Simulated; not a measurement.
# GdCr3, a composed functional: a self-consistent calculation at fixed positions

Program: an electronic-structure code (development build), plane waves with its own PAW datasets. The cell is a known structure type with other elements put in, at an estimated volume. It was generated, and needn't be a real material.

## Input

Lengths are in Å, energies in eV and positions fractional. Keys for the starting density, mixing and convergence are left out.

```yaml
crystal:
  lattice:
    - [4.01893101, 0.0, 0.0]
    - [0.0, 4.01893101, 0.0]
    - [0.0, 0.0, 4.01893101]
  atoms:
    - { symbol: Gd, position: [0.0, 0.0, 0.0] }
    - { symbol: Cr, position: [0.0, 0.5, 0.5] }
    - { symbol: Cr, position: [0.5, 0.0, 0.5] }
    - { symbol: Cr, position: [0.5, 0.5, 0.0] }
kpoints:
  mp_grid: { grid: [5, 5, 5], shift: [0.5, 0.5, 0.5] }
magnetization:
  spin_polarized: false
scf:
  occupations: { method: fermi_dirac }
  lower_state_search: "off"
hamiltonian:
  pseudopotentials: { kind: paw }
  xc: { exchange: { pbe: 0.17, rpw86: 0.83 }, correlation: pbe }
basis:
  ecutwfc: 420
```

## Result

- Free energy: -19565.7782 eV per cell, -4891.4445 eV per atom (its zero depends on the PAW datasets)
- Energy extrapolated to zero smearing: -19565.5107 eV per cell
- Valence electrons: 60
- k-points at the start of the run: 10
- Spin: not polarised

Electrons near each atom are the smooth valence density's integral over a sphere (radii in Å: Gd 1.40, Cr 1.40). The spheres may overlap, only waves up to 11 Å⁻¹ are summed, and the values aren't ionic charges.

| Atom | Electrons |
|---|---|
| Gd 1 | 16.28 |
| Cr 2 | 13.32 |
| Cr 3 | 13.32 |
| Cr 4 | 13.32 |

Long-wave Fourier components of the smooth valence density, as its integral over the cell times exp(-iG·r), in electrons:

| h k l | d, Å | Re | Im |
|---|---|---|---|
| 0 0 1 | 4.019 | 1.99 | 0.00 |
| 0 1 0 | 4.019 | 1.99 | 0.00 |
| 1 0 0 | 4.019 | 1.99 | 0.00 |
| 0 1 1 | 2.842 | 0.99 | 0.00 |
| 0 1 -1 | 2.842 | 0.99 | 0.00 |
| 1 0 1 | 2.842 | 0.99 | 0.00 |
| 1 0 -1 | 2.842 | 0.99 | 0.00 |
| 1 1 0 | 2.842 | 0.99 | 0.00 |
| 1 -1 0 | 2.842 | 0.99 | 0.00 |
| 1 1 1 | 2.320 | 30.9 | 0.00 |
| 1 1 -1 | 2.320 | 30.9 | 0.00 |
| 1 -1 1 | 2.320 | 30.9 | 0.00 |
| 1 -1 -1 | 2.320 | 30.9 | 0.00 |
| 0 0 2 | 2.010 | 26.4 | 0.00 |

This state isn't known to be the ground state.
